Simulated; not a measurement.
# Se8EuMo6, PBE: a self-consistent calculation at fixed positions

Program: an electronic-structure code (development build), plane waves with its own PAW datasets. The cell is a known structure type with other elements put in, then strained and with its atoms displaced. It was generated, and needn't be a real material.

## Input

Lengths are in Å, energies in eV and positions fractional. Keys for the starting density, mixing and convergence are left out.

```yaml
crystal:
  lattice:
    - [6.586707, -0.175628, 0.000796]
    - [-0.052711, 6.715422, 0.062965]
    - [0.120467, 0.182717, 6.820778]
  atoms:
    - { symbol: Se, position: [0.239036, 0.244635, 0.250556] }
    - { symbol: Se, position: [0.758048, 0.745383, 0.75466] }
    - { symbol: Eu, position: [0.998127, 0.002539, 0.996186] }
    - { symbol: Se, position: [0.391009, 0.122864, 0.74914] }
    - { symbol: Se, position: [0.744975, 0.381572, 0.122769] }
    - { symbol: Se, position: [0.124575, 0.741799, 0.381426] }
    - { symbol: Se, position: [0.615747, 0.873431, 0.255345] }
    - { symbol: Se, position: [0.252425, 0.621355, 0.878288] }
    - { symbol: Se, position: [0.864669, 0.255675, 0.625149] }
    - { symbol: Mo, position: [0.234989, 0.421763, 0.562403] }
    - { symbol: Mo, position: [0.567219, 0.231274, 0.411604] }
    - { symbol: Mo, position: [0.420131, 0.564945, 0.228915] }
    - { symbol: Mo, position: [0.77172, 0.583024, 0.429597] }
    - { symbol: Mo, position: [0.432928, 0.777839, 0.581562] }
    - { symbol: Mo, position: [0.588419, 0.434651, 0.77643] }
kpoints:
  mp_grid: { grid: [3, 3, 3], shift: [0.5, 0.0, 0.0] }
magnetization:
  spin_polarized: false
scf:
  occupations: { method: fermi_dirac }
  lower_state_search: "off"
hamiltonian:
  pseudopotentials: { kind: paw }
  xc: pbe
basis:
  ecutwfc: 420
```

## Result

- Free energy: -82258.1783 eV per cell, -5483.8786 eV per atom (its zero depends on the PAW datasets)
- Energy extrapolated to zero smearing: -82257.6806 eV per cell
- Valence electrons: 229
- k-points at the start of the run: 14
- Spin: not polarised

Electrons near each atom are the smooth valence density's integral over a sphere (radii in Å: Se 1.40, Eu 1.40, Mo 1.40). The spheres may overlap, only waves up to 11 Å⁻¹ are summed, and the values aren't ionic charges.

| Atom | Electrons |
|---|---|
| Se 1 | 15.41 |
| Se 2 | 15.44 |
| Eu 3 | 14.71 |
| Se 4 | 15.30 |
| Se 5 | 15.31 |
| Se 6 | 15.34 |
| Se 7 | 15.36 |
| Se 8 | 15.21 |
| Se 9 | 15.33 |
| Mo 10 | 12.94 |
| Mo 11 | 13.02 |
| Mo 12 | 13.03 |
| Mo 13 | 12.99 |
| Mo 14 | 12.96 |
| Mo 15 | 13.04 |

Long-wave Fourier components of the smooth valence density, as its integral over the cell times exp(-iG·r), in electrons:

| h k l | d, Å | Re | Im |
|---|---|---|---|
| 0 0 1 | 6.819 | -25.6 | -0.36 |
| 0 1 0 | 6.707 | -27.5 | 0.39 |
| 1 0 0 | 6.584 | -27.1 | 1.83 |
| 0 1 1 | 4.872 | 10.9 | -0.01 |
| 1 -1 0 | 4.783 | 8.93 | -1.75 |
| 1 0 1 | 4.780 | 9.73 | 0.84 |
| 0 1 -1 | 4.697 | 11.2 | -1.38 |
| 1 0 -1 | 4.694 | 13.6 | 0.57 |
| 1 1 0 | 4.618 | 11.5 | -0.38 |
| 1 -1 -1 | 3.940 | 15.4 | 1.98 |
| 1 1 1 | 3.893 | 21.9 | -0.08 |
| 1 -1 1 | 3.893 | 19.3 | -2.00 |
| 1 1 -1 | 3.758 | 17.9 | -2.04 |
| 0 0 2 | 3.409 | -31.1 | 3.45 |

This state isn't known to be the ground state.
